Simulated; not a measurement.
# Mg2Cd6, HSE06: a self-consistent calculation at fixed positions

Program: an electronic-structure code (development build), plane waves with its own PAW datasets. The cell is strained, with displaced atoms. It was generated, and needn't be a real material.

## Input

Lengths are in Å, energies in eV and positions fractional. Keys for the starting density, mixing and convergence are left out.

```yaml
crystal:
  lattice:
    - [6.183288, -0.003618, -0.007627]
    - [-3.094778, 5.32374, 0.001098]
    - [-0.006173, -0.002538, 5.008003]
  atoms:
    - { symbol: Mg, position: [0.341433, 0.672403, 0.243602] }
    - { symbol: Mg, position: [0.754931, 0.376907, 0.746213] }
    - { symbol: Cd, position: [0.803676, 0.632483, 0.288028] }
    - { symbol: Cd, position: [0.185952, 0.832313, 0.750766] }
    - { symbol: Cd, position: [0.36447, 0.18396, 0.252767] }
    - { symbol: Cd, position: [0.144191, 0.329179, 0.725123] }
    - { symbol: Cd, position: [0.857035, 0.18908, 0.256832] }
    - { symbol: Cd, position: [0.623391, 0.82039, 0.747899] }
kpoints:
  mp_grid: { grid: [2, 2, 2], shift: [0, 0, 0] }
magnetization:
  spin_polarized: false
scf:
  occupations: { method: gaussian, width: 0.0645 }
hamiltonian:
  pseudopotentials: { kind: paw }
  xc: hse06
basis:
  ecutwfc: 420
```

## Result

The hybrid ran on the mesh above. Its free energy and density were then corrected to a 4×4×4 mesh, by adding the change that a PBE run showed between the two meshes.

- Free energy: -53396.3761 eV per cell, -6674.5470 eV per atom (its zero depends on the PAW datasets)
- Valence electrons: 140
- k-points at the start of the run: 8
- Spin: not polarised

Electrons near each atom are the smooth valence density's integral over a sphere (radii in Å: Mg 1.40, Cd 1.40). The spheres may overlap, only waves up to 11 Å⁻¹ are summed, and the values aren't ionic charges.

| Atom | Electrons |
|---|---|
| Mg 1 | 8.92 |
| Mg 2 | 9.03 |
| Cd 3 | 18.83 |
| Cd 4 | 18.82 |
| Cd 5 | 18.77 |
| Cd 6 | 18.84 |
| Cd 7 | 18.82 |
| Cd 8 | 18.80 |

Long-wave Fourier components of the smooth valence density, as its integral over the cell times exp(-iG·r), in electrons:

| h k l | d, Å | Re | Im |
|---|---|---|---|
| 1 -1 0 | 5.349 | -1.37 | 4.17 |
| 1 0 0 | 5.344 | 5.82 | 0.81 |
| 0 1 0 | 5.322 | -0.70 | -2.02 |
| 0 0 1 | 5.008 | -7.73 | 0.30 |
| 1 0 -1 | 3.659 | -18.2 | -6.98 |
| 1 -1 -1 | 3.659 | 14.9 | 6.86 |
| 1 -1 1 | 3.653 | -20.0 | -5.22 |
| 1 0 1 | 3.649 | 12.4 | 1.97 |
| 0 1 -1 | 3.649 | 21.7 | -2.50 |
| 0 1 1 | 3.645 | -15.4 | 3.61 |
| 2 -1 0 | 3.092 | -13.6 | 3.08 |
| 1 -2 0 | 3.079 | -12.5 | 3.98 |
| 1 1 0 | 3.076 | -13.4 | -19.7 |
| 2 -2 0 | 2.675 | -45.8 | -0.90 |

This state isn't known to be the ground state.
